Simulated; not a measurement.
# CaZn, PBE: a self-consistent calculation at fixed positions

Program: an electronic-structure code (development build), plane waves with its own PAW datasets. The cell is a known structure type with other elements put in, at an estimated volume. It was generated, and needn't be a real material.

## Input

Lengths are in Å, energies in eV and positions fractional. Keys for the starting density, mixing and convergence are left out.

```yaml
crystal:
  lattice:
    - [3.708218, 0.0, 0.0]
    - [0.0, 3.708218, 0.0]
    - [0.0, 0.0, 3.708218]
  atoms:
    - { symbol: Ca, position: [0.0, 0.0, 0.0] }
    - { symbol: Zn, position: [0.5, 0.5, 0.5] }
kpoints:
  mp_grid: { grid: [5, 5, 5], shift: [0.5, 0.5, 0.5] }
magnetization:
  spin_polarized: false
scf:
  occupations: { method: fermi_dirac, width: 0.0137 }
  lower_state_search: "off"
hamiltonian:
  pseudopotentials: { kind: paw }
  xc: pbe
basis:
  ecutwfc: 420
```

## Result

- Free energy: -5136.3136 eV per cell, -2568.1568 eV per atom (its zero depends on the PAW datasets)
- Energy extrapolated to zero smearing: -5136.3127 eV per cell
- Valence electrons: 22
- k-points at the start of the run: 10
- Spin: not polarised

Electrons near each atom are the smooth valence density's integral over a sphere (radii in Å: Ca 1.40, Zn 1.40). The spheres may overlap, only waves up to 11 Å⁻¹ are summed, and the values aren't ionic charges.

| Atom | Electrons |
|---|---|
| Ca 1 | 8.45 |
| Zn 2 | 11.12 |

Long-wave Fourier components of the smooth valence density, as its integral over the cell times exp(-iG·r), in electrons:

| h k l | d, Å | Re | Im |
|---|---|---|---|
| 0 0 1 | 3.708 | -2.86 | 0.00 |
| 0 1 0 | 3.708 | -2.86 | 0.00 |
| 1 0 0 | 3.708 | -2.86 | 0.00 |
| 0 1 1 | 2.622 | 12.7 | 0.00 |
| 0 1 -1 | 2.622 | 12.7 | 0.00 |
| 1 0 1 | 2.622 | 12.7 | 0.00 |
| 1 0 -1 | 2.622 | 12.7 | 0.00 |
| 1 1 0 | 2.622 | 12.7 | 0.00 |
| 1 -1 0 | 2.622 | 12.7 | 0.00 |
| 1 1 1 | 2.141 | -2.69 | 0.00 |
| 1 1 -1 | 2.141 | -2.69 | 0.00 |
| 1 -1 1 | 2.141 | -2.69 | 0.00 |
| 1 -1 -1 | 2.141 | -2.69 | 0.00 |
| 0 0 2 | 1.854 | 9.16 | 0.00 |

This state isn't known to be the ground state.
